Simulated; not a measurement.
# GeW2La2, a composed functional +U: a self-consistent calculation at fixed positions

Program: an electronic-structure code (development build), plane waves with its own PAW datasets. The cell is a known structure type with other elements put in, at an estimated volume. It was generated, and needn't be a real material.

## Input

Lengths are in Å, energies in eV and positions fractional. Keys for the starting density, mixing and convergence are left out.

```yaml
crystal:
  lattice:
    - [3.95223057, 0.0, 0.0]
    - [-1.97611478, 3.42273278, 0.0]
    - [0.0, 0.0, 9.65015465]
  atoms:
    - { symbol: Ge, position: [0.0, 0.0, 0.5] }
    - { symbol: W, position: [0.3333, 0.6667, 0.84441] }
    - { symbol: W, position: [0.6667, 0.3333, 0.15559] }
    - { symbol: La, position: [0.3333, 0.6667, 0.34534] }
    - { symbol: La, position: [0.6667, 0.3333, 0.65466] }
kpoints:
  mp_grid: { grid: [5, 5, 2], shift: [0.0, 0.0, 0.5] }
magnetization:
  spin_polarized: false
scf:
  occupations: { method: fermi_dirac }
  lower_state_search: "off"
hamiltonian:
  pseudopotentials: { kind: paw }
  xc: { exchange: { rpw86: 0.34, rpbe: 0.66 }, correlation: pbe }
  hubbard:
    projectors: all-electron-ortho-atomic
    sites: [{ species: W, l: d, u_eff: 3.33 }]
basis:
  ecutwfc: 420
```

## Result

- Free energy: -37679.2679 eV per cell, -7535.8536 eV per atom (its zero depends on the PAW datasets)
- Energy extrapolated to zero smearing: -37679.1839 eV per cell
- Valence electrons: 64
- k-points at the start of the run: 15
- Spin: not polarised

Electrons near each atom are the smooth valence density's integral over a sphere (radii in Å: Ge 1.40, W 1.40, La 1.40). The spheres may overlap, only waves up to 11 Å⁻¹ are summed, and the values aren't ionic charges.

| Atom | Electrons |
|---|---|
| Ge 1 | 13.46 |
| W 2 | 12.01 |
| W 3 | 12.01 |
| La 4 | 8.61 |
| La 5 | 8.61 |

Eigenvalues of the Hubbard occupation matrices (for one spin):

- W 2 5d: 0.14 0.14 0.55 0.78 0.78
- W 3 5d: 0.14 0.14 0.55 0.78 0.78

Long-wave Fourier components of the smooth valence density, as its integral over the cell times exp(-iG·r), in electrons:

| h k l | d, Å | Re | Im |
|---|---|---|---|
| 0 0 1 | 9.650 | -9.97 | 0.00 |
| 0 0 2 | 4.825 | -1.38 | 0.00 |
| 1 0 0 | 3.423 | -2.83 | 0.00 |
| 0 1 0 | 3.423 | -2.83 | 0.00 |
| 1 -1 0 | 3.423 | -2.84 | 0.00 |
| 1 0 1 | 3.226 | -7.10 | 0.00 |
| 1 0 -1 | 3.226 | -16.9 | 0.00 |
| 0 1 1 | 3.226 | -16.9 | 0.00 |
| 0 1 -1 | 3.226 | -7.10 | 0.00 |
| 1 -1 1 | 3.226 | -16.9 | 0.00 |
| 1 -1 -1 | 3.226 | -7.10 | 0.00 |
| 0 0 3 | 3.217 | -16.5 | 0.00 |
| 1 0 2 | 2.792 | 29.3 | 0.00 |
| 1 0 -2 | 2.792 | -3.19 | 0.00 |

This state isn't known to be the ground state.
